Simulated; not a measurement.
# Ta3N3, r2SCAN: a self-consistent calculation at fixed positions

Program: an electronic-structure code (development build), plane waves with its own PAW datasets. The cell matches entry 9008975 of the Crystallography Open Database, at 1.010 times its volume per atom.

## Input

Lengths are in Å, energies in eV and positions fractional. Keys for the starting density, mixing and convergence are left out.

```yaml
crystal:
  lattice:
    - [5.207768, 0.0, 0.0]
    - [-2.603884, 4.510062, 0.0]
    - [0.0, 0.0, 2.917394]
  atoms:
    - { symbol: Ta, position: [0.0, 0.0, 0.0] }
    - { symbol: Ta, position: [0.33333, 0.66667, 0.5] }
    - { symbol: Ta, position: [0.66666, 0.33333, 0.5] }
    - { symbol: "N", position: [0.5, 0.0, 0.0] }
    - { symbol: "N", position: [0.5, 0.5, 0.0] }
    - { symbol: "N", position: [0.0, 0.5, 0.0] }
kpoints:
  mp_grid: { grid: [4, 4, 6], shift: [0.0, 0.0, 0.5] }
magnetization:
  spin_polarized: false
scf:
  occupations: { method: fermi_dirac, width: 0.0509 }
  lower_state_search: "off"
hamiltonian:
  pseudopotentials: { kind: paw }
  xc: r2scan
basis:
  ecutwfc: 500
```

## Result

- Free energy: -30992.7059 eV per cell, -5165.4510 eV per atom (its zero depends on the PAW datasets)
- Energy extrapolated to zero smearing: -30992.7008 eV per cell
- Valence electrons: 54
- k-points at the start of the run: 12
- Spin: not polarised

Electrons near each atom are the smooth valence density's integral over a sphere (radii in Å: Ta 1.40, N 1.02). The spheres may overlap, only waves up to 11 Å⁻¹ are summed, and the values aren't ionic charges.

| Atom | Electrons |
|---|---|
| Ta 1 | 10.97 |
| Ta 2 | 11.85 |
| Ta 3 | 11.85 |
| N 4 | 5.19 |
| N 5 | 5.19 |
| N 6 | 5.19 |

Long-wave Fourier components of the smooth valence density, as its integral over the cell times exp(-iG·r), in electrons:

| h k l | d, Å | Re | Im |
|---|---|---|---|
| 0 1 0 | 4.510 | -4.13 | 0.00 |
| 1 0 0 | 4.510 | -4.13 | 0.00 |
| 1 -1 0 | 4.510 | -4.13 | 0.00 |
| 0 0 1 | 2.917 | 3.41 | 0.00 |
| 1 1 0 | 2.604 | 13.4 | 0.00 |
| 1 -2 0 | 2.604 | 13.4 | 0.00 |
| 2 -1 0 | 2.604 | 13.4 | 0.00 |
| 0 1 1 | 2.450 | 6.84 | 0.00 |
| 0 1 -1 | 2.450 | 6.84 | 0.00 |
| 1 0 1 | 2.450 | 6.84 | 0.00 |
| 1 0 -1 | 2.450 | 6.84 | 0.00 |
| 1 -1 1 | 2.450 | 6.84 | 0.00 |
| 1 -1 -1 | 2.450 | 6.84 | 0.00 |
| 0 2 0 | 2.255 | 7.74 | 0.00 |

This state isn't known to be the ground state.
